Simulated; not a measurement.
# Zn6S5, PBE: a self-consistent calculation at fixed positions

Program: an electronic-structure code (development build), plane waves with its own PAW datasets. The cell is a crystal's, with a point defect. It was generated, and needn't be a real material.

## Input

Lengths are in Å, energies in eV and positions fractional. Keys for the starting density, mixing and convergence are left out.

```yaml
crystal:
  lattice:
    - [3.891869, -0.030005, 0.041309]
    - [-1.971919, 3.399211, 0.004252]
    - [0.202535, 0.141008, 19.080719]
  atoms:
    - { symbol: Zn, position: [0.008736, 0.00407, 0.000225] }
    - { symbol: Zn, position: [0.973988, 0.0185, 0.492073] }
    - { symbol: Zn, position: [0.337376, 0.693059, 0.166349] }
    - { symbol: Zn, position: [0.609352, 0.283163, 0.665149] }
    - { symbol: Zn, position: [0.642055, 0.284774, 0.343942] }
    - { symbol: Zn, position: [0.301929, 0.660398, 0.836854] }
    - { symbol: S, position: [0.027087, 0.988221, 0.128129] }
    - { symbol: S, position: [0.045755, 0.000625, 0.616469] }
    - { symbol: S, position: [0.285898, 0.672152, 0.287126] }
    - { symbol: S, position: [0.664305, 0.286351, 0.795547] }
    - { symbol: S, position: [0.333375, 0.657411, 0.95213] }
kpoints:
  mp_grid: { grid: [5, 5, 1], shift: [0.5, 0.0, 0.0] }
magnetization:
  spin_polarized: false
scf:
  occupations: { method: fermi_dirac }
  lower_state_search: "off"
hamiltonian:
  pseudopotentials: { kind: paw }
  xc: pbe
basis:
  ecutwfc: 420
```

## Result

- Free energy: -24429.9928 eV per cell, -2220.9084 eV per atom (its zero depends on the PAW datasets)
- Energy extrapolated to zero smearing: -24429.9880 eV per cell
- Valence electrons: 102
- k-points at the start of the run: 13
- Spin: not polarised

Electrons near each atom are the smooth valence density's integral over a sphere (radii in Å: Zn 1.40, S 1.32). The spheres may overlap, only waves up to 11 Å⁻¹ are summed, and the values aren't ionic charges.

| Atom | Electrons |
|---|---|
| Zn 1 | 11.19 |
| Zn 2 | 10.87 |
| Zn 3 | 11.43 |
| Zn 4 | 11.26 |
| Zn 5 | 10.97 |
| Zn 6 | 11.51 |
| S 7 | 5.43 |
| S 8 | 5.43 |
| S 9 | 5.34 |
| S 10 | 5.40 |
| S 11 | 5.44 |

Long-wave Fourier components of the smooth valence density, as its integral over the cell times exp(-iG·r), in electrons:

| h k l | d, Å | Re | Im |
|---|---|---|---|
| 0 0 1 | 19.076 | 5.10 | 0.98 |
| 0 0 2 | 9.538 | -2.70 | -0.50 |
| 0 0 3 | 6.359 | 1.65 | 2.38 |
| 0 0 4 | 4.769 | -6.14 | -0.14 |
| 0 0 5 | 3.815 | 4.01 | 1.69 |
| 1 -1 0 | 3.396 | -3.20 | 2.37 |
| 0 1 0 | 3.384 | 8.56 | -0.21 |
| 1 0 0 | 3.350 | 0.02 | -7.02 |
| 1 -1 1 | 3.350 | 2.87 | 14.0 |
| 0 1 1 | 3.340 | 2.39 | 17.5 |
| 1 -1 -1 | 3.337 | -6.28 | 13.8 |
| 0 1 -1 | 3.323 | -9.66 | 20.9 |
| 1 0 1 | 3.315 | -1.90 | -19.2 |
| 1 0 -1 | 3.286 | 3.83 | -15.8 |

This state isn't known to be the ground state.
